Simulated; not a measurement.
# F6CrHg, PBE +U: a self-consistent calculation at fixed positions

Program: an electronic-structure code (development build), plane waves with its own PAW datasets. The cell is strained, with displaced atoms. It was generated, and needn't be a real material.

## Input

Lengths are in Å, energies in eV and positions fractional. Keys for the starting density, mixing and convergence are left out.

```yaml
crystal:
  lattice:
    - [5.305082, -0.031531, 0.027772]
    - [-2.679848, 4.379192, 0.109195]
    - [0.043957, -2.777163, 4.702155]
  atoms:
    - { symbol: F, position: [0.241807, 0.865827, 0.781287] }
    - { symbol: F, position: [0.918194, 0.161665, 0.779702] }
    - { symbol: F, position: [0.6217, 0.550516, 0.792883] }
    - { symbol: F, position: [0.758834, 0.133975, 0.210752] }
    - { symbol: F, position: [0.079778, 0.831514, 0.206485] }
    - { symbol: F, position: [0.382683, 0.460386, 0.214257] }
    - { symbol: Cr, position: [0.011406, 0.004913, 0.00851] }
    - { symbol: Hg, position: [0.50689, 0.010903, 0.503104] }
kpoints:
  mp_grid: { grid: [4, 5, 4], shift: [0.5, 0.0, 0.0] }
magnetization:
  spin_polarized: true
scf:
  occupations: { method: fermi_dirac }
hamiltonian:
  pseudopotentials: { kind: paw }
  xc: pbe
  hubbard:
    projectors: all-electron-ortho-atomic
    sites: [{ species: Cr, l: d, u_eff: 7.0 }]
basis:
  ecutwfc: 420
```

## Result

- Free energy: -22035.7547 eV per cell, -2754.4693 eV per atom (its zero depends on the PAW datasets)
- Energy extrapolated to zero smearing: -22035.6880 eV per cell
- Valence electrons: 76
- k-points at the start of the run: 40
- Spin: collinear
- Total spin moment of the cell: about 2.0 μB

Electrons near each atom are the smooth valence density's integral over a sphere (radii in Å: F 0.96, Cr 1.40, Hg 1.40). The spheres may overlap, only waves up to 11 Å⁻¹ are summed, and the values aren't ionic charges. The spin moments are the program's own, from other spheres that don't overlap.

| Atom | Electrons | Spin moment, μB |
|---|---|---|
| F 1 | 6.69 | -0.11 |
| F 2 | 6.68 | -0.11 |
| F 3 | 6.67 | -0.12 |
| F 4 | 6.68 | -0.12 |
| F 5 | 6.72 | -0.09 |
| F 6 | 6.68 | -0.11 |
| Cr 7 | 14.25 | 2.25 |
| Hg 8 | 18.36 | -0.20 |

Eigenvalues of the Hubbard occupation matrices (spin up; spin down):

- Cr 7 3d: 0.25 0.27 0.93 0.95 0.96; 0.06 0.07 0.07 0.18 0.20

Long-wave Fourier components of the smooth valence density, as its integral over the cell times exp(-iG·r), in electrons:

| h k l | d, Å | Re | Im |
|---|---|---|---|
| 0 0 1 | 4.778 | 4.10 | -0.14 |
| 1 -1 0 | 4.368 | -1.90 | -0.58 |
| 1 0 0 | 4.347 | -2.10 | 0.09 |
| 0 1 -1 | 4.106 | -2.07 | 0.90 |
| 0 1 0 | 3.820 | 27.3 | -0.78 |
| 1 -1 1 | 3.812 | 27.3 | -1.09 |
| 1 0 -1 | 3.751 | 26.9 | -0.48 |
| 1 0 1 | 2.859 | 19.3 | -1.44 |
| 1 -1 -1 | 2.844 | 19.8 | 0.19 |
| 0 1 -2 | 2.695 | 18.3 | 1.13 |
| 2 -1 0 | 2.652 | 3.84 | -1.10 |
| 1 -2 1 | 2.562 | 5.03 | 0.04 |
| 1 1 -1 | 2.535 | 4.64 | -1.05 |
| 0 1 1 | 2.459 | -3.66 | 0.96 |

This state isn't known to be the ground state.
